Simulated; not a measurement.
# Ag2Br2, PBE: a self-consistent calculation at fixed positions

Program: an electronic-structure code (development build), plane waves with its own PAW datasets. The cell is strained, with displaced atoms. It was generated, and needn't be a real material.

## Input

Lengths are in Å, energies in eV and positions fractional. Keys for the starting density, mixing and convergence are left out.

```yaml
crystal:
  lattice:
    - [-2.959693, -0.002932, 2.974009]
    - [2.911131, -0.015609, 2.925448]
    - [-0.012677, 5.731015, -0.01854]
  atoms:
    - { symbol: Ag, position: [0.998978, 0.009645, 0.979429] }
    - { symbol: Ag, position: [0.497953, 0.535772, 0.554766] }
    - { symbol: Br, position: [0.075727, 0.027492, 0.508846] }
    - { symbol: Br, position: [0.52668, 0.503412, 0.990201] }
kpoints:
  mp_grid: { grid: [4, 4, 3], shift: [0.0, 0.0, 0.0] }
magnetization:
  spin_polarized: false
scf:
  occupations: { method: fermi_dirac }
  lower_state_search: "off"
hamiltonian:
  pseudopotentials: { kind: paw }
  xc: pbe
basis:
  ecutwfc: 420
```

## Result

- Free energy: -20748.4676 eV per cell, -5187.1169 eV per atom (its zero depends on the PAW datasets)
- Energy extrapolated to zero smearing: -20748.4664 eV per cell
- Valence electrons: 52
- k-points at the start of the run: 26
- Spin: not polarised

Electrons near each atom are the smooth valence density's integral over a sphere (radii in Å: Ag 1.40, Br 1.40). The spheres may overlap, only waves up to 11 Å⁻¹ are summed, and the values aren't ionic charges.

| Atom | Electrons |
|---|---|
| Ag 1 | 17.86 |
| Ag 2 | 17.96 |
| Br 3 | 6.09 |
| Br 4 | 6.12 |

Long-wave Fourier components of the smooth valence density, as its integral over the cell times exp(-iG·r), in electrons:

| h k l | d, Å | Re | Im |
|---|---|---|---|
| 0 0 1 | 5.731 | 0.83 | 8.47 |
| 1 0 0 | 4.196 | -0.43 | -1.40 |
| 0 1 0 | 4.127 | 0.30 | 1.79 |
| 1 0 -1 | 3.388 | 19.8 | 5.35 |
| 1 0 1 | 3.383 | 20.0 | -0.46 |
| 0 1 -1 | 3.361 | 20.0 | -0.26 |
| 0 1 1 | 3.337 | 18.2 | -5.75 |
| 1 1 0 | 2.949 | 29.6 | -5.46 |
| 1 -1 0 | 2.935 | 29.8 | 2.58 |
| 0 0 2 | 2.865 | 26.4 | -4.63 |
| 1 1 -1 | 2.629 | 0.20 | -2.97 |
| 1 -1 1 | 2.617 | -0.02 | 4.01 |
| 1 1 1 | 2.616 | 2.18 | 7.96 |
| 1 -1 -1 | 2.608 | 1.87 | -6.89 |

This state isn't known to be the ground state.
